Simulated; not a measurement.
# Gd2Ru4Si2C2, PBE: a self-consistent calculation at fixed positions

Program: an electronic-structure code (development build), plane waves with its own PAW datasets. The cell is strained, with displaced atoms. It was generated, and needn't be a real material.

## Input

Lengths are in Å, energies in eV and positions fractional. Keys for the starting density, mixing and convergence are left out.

```yaml
crystal:
  lattice:
    - [3.892829, -0.015328, -0.015197]
    - [1.968565, -5.636898, -0.026019]
    - [0.028399, -0.023821, -7.269746]
  atoms:
    - { symbol: Gd, position: [0.038598, 0.925199, 0.788693] }
    - { symbol: Gd, position: [0.954738, 0.102051, 0.244529] }
    - { symbol: Ru, position: [0.669536, 0.655222, 0.442302] }
    - { symbol: Ru, position: [0.31296, 0.319311, 0.951066] }
    - { symbol: Ru, position: [0.356883, 0.306571, 0.564774] }
    - { symbol: Ru, position: [0.645236, 0.686683, 0.06265] }
    - { symbol: Si, position: [0.758603, 0.449427, 0.717926] }
    - { symbol: Si, position: [0.263399, 0.53704, 0.235559] }
    - { symbol: C, position: [0.50003, 0.013147, 0.995435] }
    - { symbol: C, position: [0.476618, 0.990573, 0.527807] }
kpoints:
  mp_grid: { grid: [5, 3, 3], shift: [0.5, 0.5, 0.0] }
magnetization:
  spin_polarized: false
scf:
  occupations: { method: fermi_dirac }
  lower_state_search: "off"
hamiltonian:
  pseudopotentials: { kind: paw }
  xc: pbe
basis:
  ecutwfc: 420
```

## Result

- Free energy: -43942.8225 eV per cell, -4394.2823 eV per atom (its zero depends on the PAW datasets)
- Energy extrapolated to zero smearing: -43941.9384 eV per cell
- Valence electrons: 116
- k-points at the start of the run: 23
- Spin: not polarised

Electrons near each atom are the smooth valence density's integral over a sphere (radii in Å: Gd 1.40, Ru 1.40, Si 1.40, C 1.06). The spheres may overlap, only waves up to 11 Å⁻¹ are summed, and the values aren't ionic charges.

| Atom | Electrons |
|---|---|
| Gd 1 | 15.90 |
| Gd 2 | 15.83 |
| Ru 3 | 15.39 |
| Ru 4 | 15.65 |
| Ru 5 | 15.64 |
| Ru 6 | 15.47 |
| Si 7 | 3.83 |
| Si 8 | 3.80 |
| C 9 | 4.22 |
| C 10 | 3.92 |

Long-wave Fourier components of the smooth valence density, as the integral over the cell of the density times exp(-iG·r), in electrons:

| h k l | d, Å | Re | Im |
|---|---|---|---|
| 0 0 1 | 7.269 | 4.47 | -0.36 |
| 0 1 0 | 5.629 | 3.31 | -3.79 |
| 0 1 1 | 4.465 | 8.01 | 4.55 |
| 0 1 -1 | 4.437 | 1.36 | -0.80 |
| 1 1 0 | 3.688 | -5.27 | -3.85 |
| 1 0 0 | 3.670 | -5.81 | -0.34 |
| 0 0 2 | 3.635 | 12.5 | 0.82 |
| 1 1 1 | 3.301 | -15.6 | -0.05 |
| 1 0 1 | 3.283 | 19.5 | -3.23 |
| 1 1 -1 | 3.276 | 17.1 | 2.14 |
| 1 0 -1 | 3.269 | -11.8 | -3.12 |
| 0 1 2 | 3.063 | -26.2 | 4.01 |
| 0 1 -2 | 3.045 | -19.5 | -2.01 |
| 0 2 0 | 2.814 | -8.23 | -3.54 |

This state isn't known to be the ground state. Spin polarisation was switched off, and a magnetic state may lie much lower.
